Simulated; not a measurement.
# Ba2Zn2S2O2, a composed functional: a self-consistent calculation at fixed positions

Program: an electronic-structure code (development build), plane waves with its own PAW datasets. The cell is strained, with displaced atoms. It was generated, and needn't be a real material. It carries a charge of +1 e.

## Input

Lengths are in Å, energies in eV and positions fractional. Keys for the starting density, mixing and convergence are left out.

```yaml
crystal:
  lattice:
    - [4.075688, 0.094605, -0.056667]
    - [1.884374, -6.365926, -0.055038]
    - [0.087499, -0.025418, -6.10141]
  atoms:
    - { symbol: Ba, position: [0.403034, 0.214102, 0.747133] }
    - { symbol: Ba, position: [0.596413, 0.779824, 0.252375] }
    - { symbol: Zn, position: [0.102255, 0.810964, 0.748361] }
    - { symbol: Zn, position: [0.908722, 0.208151, 0.259495] }
    - { symbol: S, position: [0.706981, 0.599018, 0.745563] }
    - { symbol: S, position: [0.309755, 0.385817, 0.249347] }
    - { symbol: O, position: [0.009072, 0.005182, 0.005121] }
    - { symbol: O, position: [0.016438, 0.992352, 0.502575] }
kpoints:
  mp_grid: { grid: [5, 3, 3], shift: [0.0, 0.0, 0.0] }
magnetization:
  spin_polarized: false
scf:
  occupations: { method: fermi_dirac }
  lower_state_search: "off"
hamiltonian:
  pseudopotentials: { kind: paw }
  xc: { exchange: b88, correlation: lyp }
total_charge: 1
basis:
  ecutwfc: 420
```

## Result

- Free energy: -21562.9052 eV per cell, -2695.3632 eV per atom (its zero depends on the PAW datasets)
- Energy extrapolated to zero smearing: -21562.8207 eV per cell
- Valence electrons: 67
- k-points at the start of the run: 23
- Spin: not polarised

Electrons near each atom are the smooth valence density's integral over a sphere (radii in Å: Ba 1.40, Zn 1.40, S 1.32, O 0.95). The spheres may overlap, only waves up to 11 Å⁻¹ are summed, and the values aren't ionic charges.

| Atom | Electrons |
|---|---|
| Ba 1 | 7.34 |
| Ba 2 | 7.32 |
| Zn 3 | 11.57 |
| Zn 4 | 11.49 |
| S 5 | 5.25 |
| S 6 | 5.32 |
| O 7 | 5.58 |
| O 8 | 5.62 |

Long-wave Fourier components of the smooth valence density, as the integral over the cell of the density times exp(-iG·r), in electrons:

| h k l | d, Å | Re | Im |
|---|---|---|---|
| 0 1 0 | 6.408 | 13.5 | -0.65 |
| 0 0 1 | 6.099 | -1.10 | -0.07 |
| 0 1 1 | 4.439 | -12.7 | 0.98 |
| 0 1 -1 | 4.397 | 12.4 | -1.03 |
| 1 0 0 | 3.934 | 15.1 | -1.27 |
| 1 1 0 | 3.828 | 15.5 | -2.29 |
| 1 0 1 | 3.344 | 8.44 | -0.18 |
| 1 1 1 | 3.287 | -10.5 | 1.02 |
| 1 0 -1 | 3.269 | -9.09 | 0.01 |
| 0 2 0 | 3.204 | -10.1 | 1.67 |
| 1 1 -1 | 3.200 | 9.65 | -0.56 |
| 0 0 2 | 3.050 | -20.2 | 0.20 |
| 1 -1 0 | 3.019 | 11.6 | -1.42 |
| 1 2 0 | 2.880 | 11.3 | 0.53 |

This state isn't known to be the ground state.
